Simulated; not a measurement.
# BiSiI3, r2SCAN: a self-consistent calculation at fixed positions

Program: an electronic-structure code (development build), plane waves with its own PAW datasets. The cell is a known structure type with other elements put in, then strained and with its atoms displaced. It was generated, and needn't be a real material.

## Input

Lengths are in Å, energies in eV and positions fractional. Keys for the starting density, mixing and convergence are left out.

```yaml
crystal:
  lattice:
    - [4.024451, 6.970201, -0.042409]
    - [-3.722966, 6.796139, -0.086607]
    - [0.044569, -0.075111, 7.574917]
  atoms:
    - { symbol: Bi, position: [0.324299, 0.338999, 0.5428] }
    - { symbol: Si, position: [0.006797, 0.010237, 0.353315] }
    - { symbol: I, position: [0.95652, 0.655987, 0.276445] }
    - { symbol: I, position: [0.301887, 0.01989, 0.228712] }
    - { symbol: I, position: [0.663481, 0.335975, 0.215316] }
kpoints:
  mp_grid: { grid: [3, 3, 3], shift: [0.5, 0.0, 0.5] }
magnetization:
  spin_polarized: false
scf:
  occupations: { method: fermi_dirac }
  lower_state_search: "off"
hamiltonian:
  pseudopotentials: { kind: paw }
  xc: r2scan
basis:
  ecutwfc: 500
```

## Result

- Free energy: -35631.3749 eV per cell, -7126.2750 eV per atom (its zero depends on the PAW datasets)
- Energy extrapolated to zero smearing: -35631.2349 eV per cell
- Valence electrons: 70
- k-points at the start of the run: 14
- Spin: not polarised

Electrons near each atom are the smooth valence density's integral over a sphere (radii in Å: Bi 1.40, Si 1.40, I 1.40). The spheres may overlap, only waves up to 11 Å⁻¹ are summed, and the values aren't ionic charges.

| Atom | Electrons |
|---|---|
| Bi 1 | 12.57 |
| Si 2 | 2.73 |
| I 3 | 14.98 |
| I 4 | 15.06 |
| I 5 | 15.02 |

Long-wave Fourier components of the smooth valence density, as its integral over the cell times exp(-iG·r), in electrons:

| h k l | d, Å | Re | Im |
|---|---|---|---|
| 0 0 1 | 7.574 | -11.8 | -44.8 |
| 1 0 0 | 6.878 | -0.83 | -8.85 |
| 1 1 0 | 6.877 | -6.64 | 6.86 |
| 0 1 0 | 6.621 | -5.12 | -13.2 |
| 1 1 -1 | 5.142 | 14.4 | -11.9 |
| 1 0 1 | 5.094 | 4.17 | 5.27 |
| 1 0 -1 | 5.089 | -5.76 | 15.1 |
| 1 1 1 | 5.042 | 2.07 | -13.0 |
| 0 1 -1 | 5.035 | 5.55 | 7.17 |
| 0 1 1 | 4.936 | 6.31 | 2.17 |
| 2 1 0 | 4.024 | -14.9 | 25.2 |
| 1 -1 0 | 3.871 | -0.45 | -33.2 |
| 1 2 0 | 3.870 | -2.83 | -33.1 |
| 0 0 2 | 3.787 | -25.6 | -7.61 |

This state isn't known to be the ground state.
